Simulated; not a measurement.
# Ag4Zn8, PBEsol: a self-consistent calculation at fixed positions

Program: an electronic-structure code (development build), plane waves with its own PAW datasets. The cell is a crystal's, with a point defect. It was generated, and needn't be a real material.

## Input

Lengths are in Å, energies in eV and positions fractional. Keys for the starting density, mixing and convergence are left out.

```yaml
crystal:
  lattice:
    - [2.723656, 4.724063, -0.005931]
    - [-2.727924, 4.726527, 0.001232]
    - [-0.011794, -0.004467, 8.994102]
  atoms:
    - { symbol: Ag, position: [0.337344, 0.308993, 0.072117] }
    - { symbol: Ag, position: [0.685439, 0.575018, 0.549919] }
    - { symbol: Ag, position: [0.313438, 0.338931, 0.419149] }
    - { symbol: Zn, position: [0.644355, 0.683108, 0.92149] }
    - { symbol: Zn, position: [0.931278, 0.046284, 0.978246] }
    - { symbol: Zn, position: [0.027199, 0.010233, 0.499285] }
    - { symbol: Zn, position: [0.323616, 0.830979, 0.233253] }
    - { symbol: Zn, position: [0.202016, 0.186837, 0.777994] }
    - { symbol: Zn, position: [0.873773, 0.333393, 0.24251] }
    - { symbol: Zn, position: [0.608773, 0.255122, 0.75333] }
    - { symbol: Ag, position: [0.866862, 0.82201, 0.242708] }
    - { symbol: Zn, position: [0.128467, 0.702305, 0.737366] }
kpoints:
  mp_grid: { grid: [4, 4, 2], shift: [0.0, 0.0, 0.5] }
magnetization:
  spin_polarized: false
scf:
  occupations: { method: fermi_dirac, width: 0.1106 }
  lower_state_search: "off"
hamiltonian:
  pseudopotentials: { kind: paw }
  xc: pbesol
basis:
  ecutwfc: 420
```

## Result

- Free energy: -56333.4679 eV per cell, -4694.4557 eV per atom (its zero depends on the PAW datasets)
- Energy extrapolated to zero smearing: -56333.3738 eV per cell
- Valence electrons: 172
- k-points at the start of the run: 16
- Spin: not polarised

Electrons near each atom are the smooth valence density's integral over a sphere (radii in Å: Ag 1.40, Zn 1.40). The spheres may overlap, only waves up to 11 Å⁻¹ are summed, and the values aren't ionic charges.

| Atom | Electrons |
|---|---|
| Ag 1 | 17.88 |
| Ag 2 | 17.90 |
| Ag 3 | 17.87 |
| Zn 4 | 10.89 |
| Zn 5 | 11.15 |
| Zn 6 | 11.11 |
| Zn 7 | 11.13 |
| Zn 8 | 11.13 |
| Zn 9 | 11.16 |
| Zn 10 | 11.24 |
| Ag 11 | 18.04 |
| Zn 12 | 11.15 |

Long-wave Fourier components of the smooth valence density, as its integral over the cell times exp(-iG·r), in electrons:

| h k l | d, Å | Re | Im |
|---|---|---|---|
| 0 0 1 | 8.994 | -2.89 | -11.0 |
| 1 1 0 | 4.725 | 1.67 | 6.45 |
| 0 1 0 | 4.724 | -5.22 | -10.9 |
| 1 0 0 | 4.720 | 7.67 | -3.79 |
| 0 0 2 | 4.497 | -8.93 | 0.75 |
| 0 1 1 | 4.185 | 17.1 | -8.20 |
| 1 1 -1 | 4.185 | -11.6 | -0.29 |
| 1 0 -1 | 4.184 | -0.84 | 6.67 |
| 1 1 1 | 4.181 | 2.07 | 16.7 |
| 0 1 -1 | 4.179 | 7.87 | 0.73 |
| 1 0 1 | 4.175 | -3.70 | -9.10 |
| 1 0 -2 | 3.260 | -14.2 | 1.53 |
| 0 1 2 | 3.260 | -3.55 | -6.42 |
| 1 1 -2 | 3.259 | -0.07 | -5.13 |

This state isn't known to be the ground state.
